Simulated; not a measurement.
# Au2Mn2Y2, ωPBEh: a self-consistent calculation at fixed positions

Program: an electronic-structure code (development build), plane waves with its own PAW datasets. The cell is a known structure type with other elements put in, at an estimated volume. It was generated, and needn't be a real material.

## Input

Lengths are in Å, energies in eV and positions fractional. Keys for the starting density, mixing and convergence are left out.

```yaml
crystal:
  lattice:
    - [-2.135884, 3.367318, 3.687788]
    - [4.271769, 0.0, 0.0]
    - [2.135884, 3.367318, -3.687788]
  atoms:
    - { symbol: Au, position: [0.89909, 0.68259, 0.53391] }
    - { symbol: Au, position: [0.46609, 0.68259, 0.10091] }
    - { symbol: Mn, position: [0.3206, 0.013, 0.2946], spin: 4.5 }
    - { symbol: Mn, position: [0.7054, 0.013, 0.6794], spin: 4.5 }
    - { symbol: "Y", position: [0.3058, 0.3058, 0.6942] }
    - { symbol: "Y", position: [0.8876, 0.3876, 0.1124] }
kpoints:
  mp_grid: { grid: [2, 3, 2], shift: [0, 0, 0] }
magnetization:
  spin_polarized: true
scf:
  occupations: { method: gaussian, width: 0.2597 }
hamiltonian:
  pseudopotentials: { kind: paw }
  xc: wpbeh
basis:
  ecutwfc: 420
```

## Result

The hybrid ran on the mesh above. Its free energy and density were then corrected to a 4×5×4 mesh, by adding the change that a PBE run showed between the two meshes.

- Free energy: -41779.7745 eV per cell, -6963.2957 eV per atom (its zero depends on the PAW datasets)
- Valence electrons: 90
- k-points at the start of the run: 6
- Spin: collinear
- Total spin moment of the cell: about 7.3 μB

Electrons near each atom are the smooth valence density's integral over a sphere (radii in Å: Au 1.40, Mn 1.40, Y 1.40). The spheres may overlap, only waves up to 11 Å⁻¹ are summed, and the values aren't ionic charges. The spin moments are the program's own, from other spheres that don't overlap.

| Atom | Electrons | Spin moment, μB |
|---|---|---|
| Au 1 | 18.26 | 0.09 |
| Au 2 | 18.26 | 0.09 |
| Mn 3 | 14.65 | 3.76 |
| Mn 4 | 14.65 | 3.76 |
| Y 5 | 9.04 | -0.20 |
| Y 6 | 9.00 | -0.15 |

Long-wave Fourier components of the smooth valence density, as its integral over the cell times exp(-iG·r), in electrons:

| h k l | d, Å | Re | Im |
|---|---|---|---|
| 1 0 0 | 4.973 | -8.48 | 4.38 |
| 0 0 1 | 4.973 | -8.48 | -4.38 |
| 0 1 0 | 3.696 | 4.66 | 12.8 |
| 1 -1 -1 | 3.696 | 4.66 | 12.8 |
| 1 0 -1 | 3.688 | 0.76 | -13.6 |
| 0 1 1 | 3.607 | -2.53 | -0.01 |
| 1 -1 0 | 3.607 | -2.53 | 0.01 |
| 1 0 1 | 3.367 | -28.3 | 0.00 |
| 0 1 -1 | 2.579 | -13.3 | -3.51 |
| 1 1 0 | 2.579 | -13.3 | -3.51 |
| 2 -1 -1 | 2.579 | -13.3 | -3.51 |
| 1 -1 -2 | 2.579 | -13.3 | -3.51 |
| 2 -1 0 | 2.489 | -10.9 | -21.3 |
| 0 1 2 | 2.489 | -10.9 | 21.3 |

This state isn't known to be the ground state.
